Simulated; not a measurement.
# Lu4In4Rh4, a composed functional: a self-consistent calculation at fixed positions

Program: an electronic-structure code (development build), plane waves with its own PAW datasets. The cell matches entry 1534746 of the Crystallography Open Database, at 1.025 times its volume per atom.

## Input

Lengths are in Å, energies in eV and positions fractional. Keys for the starting density, mixing and convergence are left out.

```yaml
crystal:
  lattice:
    - [6.96102169, 0.0, 0.0]
    - [0.0, 4.16592392, 0.0]
    - [0.0, 0.0, 8.55329364]
  atoms:
    - { symbol: Lu, position: [0.03837, 0.25, 0.82488] }
    - { symbol: Lu, position: [0.46163, 0.75, 0.32488] }
    - { symbol: Lu, position: [0.53837, 0.25, 0.67512] }
    - { symbol: Lu, position: [0.96163, 0.75, 0.17512] }
    - { symbol: In, position: [0.14215, 0.25, 0.44103] }
    - { symbol: In, position: [0.35785, 0.75, 0.94103] }
    - { symbol: In, position: [0.64215, 0.25, 0.05897] }
    - { symbol: In, position: [0.85785, 0.75, 0.55897] }
    - { symbol: Rh, position: [0.74589, 0.25, 0.36541] }
    - { symbol: Rh, position: [0.75411, 0.75, 0.86541] }
    - { symbol: Rh, position: [0.24589, 0.25, 0.13459] }
    - { symbol: Rh, position: [0.25411, 0.75, 0.63459] }
kpoints:
  mp_grid: { grid: [3, 4, 2], shift: [0.5, 0.5, 0.5] }
magnetization:
  spin_polarized: false
scf:
  occupations: { method: fermi_dirac }
  lower_state_search: "off"
hamiltonian:
  pseudopotentials: { kind: paw }
  xc: { exchange: { rpbe: 0.5, slater: 0.5 }, correlation: pbesol }
basis:
  ecutwfc: 420
```

## Result

- Free energy: -105738.2873 eV per cell, -8811.5239 eV per atom (its zero depends on the PAW datasets)
- Energy extrapolated to zero smearing: -105738.1782 eV per cell
- Valence electrons: 220
- k-points at the start of the run: 4
- Spin: not polarised

Electrons near each atom are the smooth valence density's integral over a sphere (radii in Å: Lu 1.40, In 1.40, Rh 1.40). The spheres may overlap, only waves up to 11 Å⁻¹ are summed, and the values aren't ionic charges.

| Atom | Electrons |
|---|---|
| Lu 1 | 22.86 |
| Lu 2 | 22.86 |
| Lu 3 | 22.86 |
| Lu 4 | 22.86 |
| In 5 | 11.65 |
| In 6 | 11.65 |
| In 7 | 11.65 |
| In 8 | 11.65 |
| Rh 9 | 16.32 |
| Rh 10 | 16.32 |
| Rh 11 | 16.32 |
| Rh 12 | 16.32 |

Long-wave Fourier components of the smooth valence density, as its integral over the cell times exp(-iG·r), in electrons:

| h k l | d, Å | Re | Im |
|---|---|---|---|
| 1 0 1 | 5.399 | 14.3 | 0.00 |
| 1 0 -1 | 5.399 | 14.3 | 0.00 |
| 0 0 2 | 4.277 | -25.7 | 0.00 |
| 0 1 1 | 3.745 | 17.8 | 0.00 |
| 0 1 -1 | 3.745 | -17.8 | 0.00 |
| 1 0 2 | 3.644 | -16.0 | 0.00 |
| 1 0 -2 | 3.644 | 16.0 | 0.00 |
| 2 0 0 | 3.481 | 10.4 | 0.00 |
| 1 1 1 | 3.298 | -14.7 | 0.00 |
| 1 1 -1 | 3.298 | -14.7 | 0.00 |
| 1 -1 1 | 3.298 | 14.7 | 0.00 |
| 1 -1 -1 | 3.298 | 14.7 | 0.00 |
| 2 0 1 | 3.224 | 16.3 | 0.00 |
| 2 0 -1 | 3.224 | -16.3 | 0.00 |

This state isn't known to be the ground state.
